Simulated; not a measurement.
# Cl6HfCs2, PBE: a self-consistent calculation at fixed positions

Program: an electronic-structure code (development build), plane waves with its own PAW datasets. The cell is a known structure type with other elements put in, at an estimated volume. It was generated, and needn't be a real material.

## Input

Lengths are in Å, energies in eV and positions fractional. Keys for the starting density, mixing and convergence are left out.

```yaml
crystal:
  lattice:
    - [0.0, 5.192434, 5.192434]
    - [5.192434, 0.0, 5.192434]
    - [5.192434, 5.192434, 0.0]
  atoms:
    - { symbol: Cl, position: [0.7563, 0.2437, 0.2437] }
    - { symbol: Cl, position: [0.2437, 0.7563, 0.2437] }
    - { symbol: Cl, position: [0.2437, 0.7563, 0.7563] }
    - { symbol: Cl, position: [0.7563, 0.2437, 0.7563] }
    - { symbol: Cl, position: [0.2437, 0.2437, 0.7563] }
    - { symbol: Cl, position: [0.7563, 0.7563, 0.2437] }
    - { symbol: Hf, position: [0.0, 0.0, 0.0] }
    - { symbol: Cs, position: [0.25, 0.25, 0.25] }
    - { symbol: Cs, position: [0.75, 0.75, 0.75] }
kpoints:
  mp_grid: { grid: [3, 3, 3], shift: [0.0, 0.0, 0.0] }
magnetization:
  spin_polarized: false
scf:
  occupations: { method: fermi_dirac, width: 0.0167 }
  lower_state_search: "off"
hamiltonian:
  pseudopotentials: { kind: paw }
  xc: pbe
basis:
  ecutwfc: 420
```

## Result

- Free energy: -33557.9532 eV per cell, -3728.6615 eV per atom (its zero depends on the PAW datasets)
- Energy extrapolated to zero smearing: -33557.9532 eV per cell
- Valence electrons: 86
- k-points at the start of the run: 4
- Spin: not polarised

Electrons near each atom are the smooth valence density's integral over a sphere (radii in Å: Cl 1.28, Hf 1.40, Cs 1.40). The spheres may overlap, only waves up to 11 Å⁻¹ are summed, and the values aren't ionic charges.

| Atom | Electrons |
|---|---|
| Cl 1 | 6.22 |
| Cl 2 | 6.22 |
| Cl 3 | 6.22 |
| Cl 4 | 6.22 |
| Cl 5 | 6.22 |
| Cl 6 | 6.22 |
| Hf 7 | 23.75 |
| Cs 8 | 6.69 |
| Cs 9 | 6.69 |

Long-wave Fourier components of the smooth valence density, as its integral over the cell times exp(-iG·r), in electrons:

| h k l | d, Å | Re | Im |
|---|---|---|---|
| 0 0 1 | 5.996 | 24.2 | 0.00 |
| 0 1 0 | 5.996 | 24.2 | 0.00 |
| 1 0 0 | 5.996 | 24.2 | 0.00 |
| 1 1 1 | 5.996 | 24.2 | 0.00 |
| 0 1 1 | 5.192 | 21.4 | 0.00 |
| 1 0 1 | 5.192 | 21.4 | 0.00 |
| 1 1 0 | 5.192 | 21.4 | 0.00 |
| 1 2 1 | 3.672 | 18.8 | 0.00 |
| 2 1 1 | 3.672 | 18.8 | 0.00 |
| 0 1 -1 | 3.672 | 18.8 | 0.00 |
| 1 0 -1 | 3.672 | 18.8 | 0.00 |
| 1 1 2 | 3.672 | 18.8 | 0.00 |
| 1 -1 0 | 3.672 | 18.8 | 0.00 |
| 0 1 2 | 3.131 | 17.4 | 0.00 |

This state isn't known to be the ground state.
